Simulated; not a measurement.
# Pd2H8Rb4, revPBE +U: a self-consistent calculation at fixed positions

Program: an electronic-structure code (development build), plane waves with its own PAW datasets. The cell matches entry 1539873 of the Crystallography Open Database, at 1.014 times its volume per atom.

## Input

Lengths are in Å, energies in eV and positions fractional. Keys for the starting density, mixing and convergence are left out.

```yaml
crystal:
  lattice:
    - [5.854713, 0.0, 0.0]
    - [0.0, 5.854713, 0.0]
    - [0.0, 0.0, 8.535403]
  atoms:
    - { symbol: Pd, position: [0.0, 0.0, 0.0] }
    - { symbol: Pd, position: [0.5, 0.5, 0.5] }
    - { symbol: H, position: [0.2023, 0.2023, 0.0] }
    - { symbol: H, position: [0.2977, 0.7023, 0.5] }
    - { symbol: H, position: [0.7977, 0.7977, 0.0] }
    - { symbol: H, position: [0.7023, 0.2977, 0.5] }
    - { symbol: H, position: [0.0, 0.0, 0.1971] }
    - { symbol: H, position: [0.5, 0.5, 0.6971] }
    - { symbol: H, position: [0.5, 0.5, 0.3029] }
    - { symbol: H, position: [0.0, 0.0, 0.8029] }
    - { symbol: Rb, position: [0.0, 0.5, 0.25] }
    - { symbol: Rb, position: [0.0, 0.5, 0.75] }
    - { symbol: Rb, position: [0.5, 0.0, 0.25] }
    - { symbol: Rb, position: [0.5, 0.0, 0.75] }
kpoints:
  mp_grid: { grid: [3, 3, 2], shift: [0.0, 0.0, 0.0] }
magnetization:
  spin_polarized: false
scf:
  occupations: { method: tetrahedron }
  lower_state_search: "off"
hamiltonian:
  pseudopotentials: { kind: paw }
  xc: revpbe
  hubbard:
    projectors: all-electron-ortho-atomic
    sites: [{ species: Pd, l: d, u_eff: 1.17 }]
basis:
  ecutwfc: 420
```

## Result

- Free energy: -27176.2638 eV per cell, -1941.1617 eV per atom (its zero depends on the PAW datasets)
- Valence electrons: 80
- k-points at the start of the run: 6
- Spin: not polarised

Electrons near each atom are the smooth valence density's integral over a sphere (radii in Å: Pd 1.40, H 0.66, Rb 1.40). The spheres may overlap, only waves up to 11 Å⁻¹ are summed, and the values aren't ionic charges.

| Atom | Electrons |
|---|---|
| Pd 1 | 17.61 |
| Pd 2 | 17.61 |
| H 3 | 0.67 |
| H 4 | 0.67 |
| H 5 | 0.67 |
| H 6 | 0.67 |
| H 7 | 0.67 |
| H 8 | 0.67 |
| H 9 | 0.67 |
| H 10 | 0.67 |
| Rb 11 | 7.47 |
| Rb 12 | 7.47 |
| Rb 13 | 7.47 |
| Rb 14 | 7.47 |

Eigenvalues of the Hubbard occupation matrices (for one spin):

- Pd 1 4d: 0.71 0.97 1.00 1.00 1.00
- Pd 2 4d: 0.71 0.97 1.00 1.00 1.00

Long-wave Fourier components of the smooth valence density, as its integral over the cell times exp(-iG·r), in electrons:

| h k l | d, Å | Re | Im |
|---|---|---|---|
| 0 1 1 | 4.828 | 32.7 | 0.00 |
| 0 1 -1 | 4.828 | 32.7 | 0.00 |
| 1 0 1 | 4.828 | 32.7 | 0.00 |
| 1 0 -1 | 4.828 | 32.7 | 0.00 |
| 0 0 2 | 4.268 | 5.91 | 0.00 |
| 1 1 0 | 4.140 | 9.32 | 0.00 |
| 1 -1 0 | 4.140 | 9.32 | 0.00 |
| 1 1 1 | 3.725 | -3.25 | 0.00 |
| 1 1 -1 | 3.725 | -3.25 | 0.00 |
| 1 -1 1 | 3.725 | 3.25 | 0.00 |
| 1 -1 -1 | 3.725 | 3.25 | 0.00 |
| 1 1 2 | 2.971 | 37.5 | 0.00 |
| 1 1 -2 | 2.971 | 37.5 | 0.00 |
| 1 -1 2 | 2.971 | 37.5 | 0.00 |

This state isn't known to be the ground state.
